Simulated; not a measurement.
# Na4N4, PBE: a self-consistent calculation at fixed positions

Program: an electronic-structure code (development build), plane waves with its own PAW datasets. The cell is a known structure type with other elements put in, then strained and with its atoms displaced. It was generated, and needn't be a real material.

## Input

Lengths are in Å, energies in eV and positions fractional. Keys for the starting density, mixing and convergence are left out.

```yaml
crystal:
  lattice:
    - [3.045544, 4.580178, -0.021926]
    - [3.008869, -4.55574, 0.017338]
    - [0.003325, 0.018959, -4.362703]
  atoms:
    - { symbol: Na, position: [0.343447, 0.63386, 0.741701] }
    - { symbol: Na, position: [0.570882, 0.38744, 0.26866] }
    - { symbol: "N", position: [0.25207, 0.083622, 0.84043] }
    - { symbol: "N", position: [0.714474, 0.82622, 0.251549] }
    - { symbol: "N", position: [0.148147, 0.37045, 0.280209] }
    - { symbol: "N", position: [0.901179, 0.788133, 0.834024] }
    - { symbol: Na, position: [0.830062, 0.203925, 0.759301] }
    - { symbol: Na, position: [0.191615, 0.830424, 0.213745] }
kpoints:
  mp_grid: { grid: [4, 4, 4], shift: [0.5, 0.5, 0.5] }
magnetization:
  spin_polarized: false
scf:
  occupations: { method: fermi_dirac, width: 0.0429 }
  lower_state_search: "off"
hamiltonian:
  pseudopotentials: { kind: paw }
  xc: pbe
basis:
  ecutwfc: 420
```

## Result

- Free energy: -7470.7131 eV per cell, -933.8391 eV per atom (its zero depends on the PAW datasets)
- Energy extrapolated to zero smearing: -7470.6891 eV per cell
- Valence electrons: 56
- k-points at the start of the run: 32
- Spin: not polarised

Electrons near each atom are the smooth valence density's integral over a sphere (radii in Å: Na 1.40, N 1.02). The spheres may overlap, only waves up to 11 Å⁻¹ are summed, and the values aren't ionic charges.

| Atom | Electrons |
|---|---|
| Na 1 | 8.30 |
| Na 2 | 8.45 |
| N 3 | 4.36 |
| N 4 | 4.30 |
| N 5 | 4.35 |
| N 6 | 4.31 |
| Na 7 | 8.26 |
| Na 8 | 8.61 |

Long-wave Fourier components of the smooth valence density, as its integral over the cell times exp(-iG·r), in electrons:

| h k l | d, Å | Re | Im |
|---|---|---|---|
| 1 0 0 | 5.065 | 0.47 | -4.82 |
| 0 1 0 | 5.028 | -1.29 | 2.82 |
| 1 -1 0 | 4.568 | 0.33 | 0.65 |
| 0 0 1 | 4.363 | 4.38 | -1.18 |
| 1 0 1 | 3.316 | 0.93 | 2.88 |
| 0 1 -1 | 3.301 | 2.20 | -1.02 |
| 1 0 -1 | 3.296 | 4.37 | -6.01 |
| 0 1 1 | 3.289 | 6.31 | 5.99 |
| 1 -1 1 | 3.168 | -12.1 | -8.46 |
| 1 -1 -1 | 3.141 | 12.9 | 0.57 |
| 1 1 0 | 3.027 | 16.4 | 1.75 |
| 2 -1 0 | 2.729 | -5.51 | 6.06 |
| 1 -2 0 | 2.712 | -3.06 | -5.44 |
| 2 0 0 | 2.533 | -11.7 | 0.99 |

This state isn't known to be the ground state.
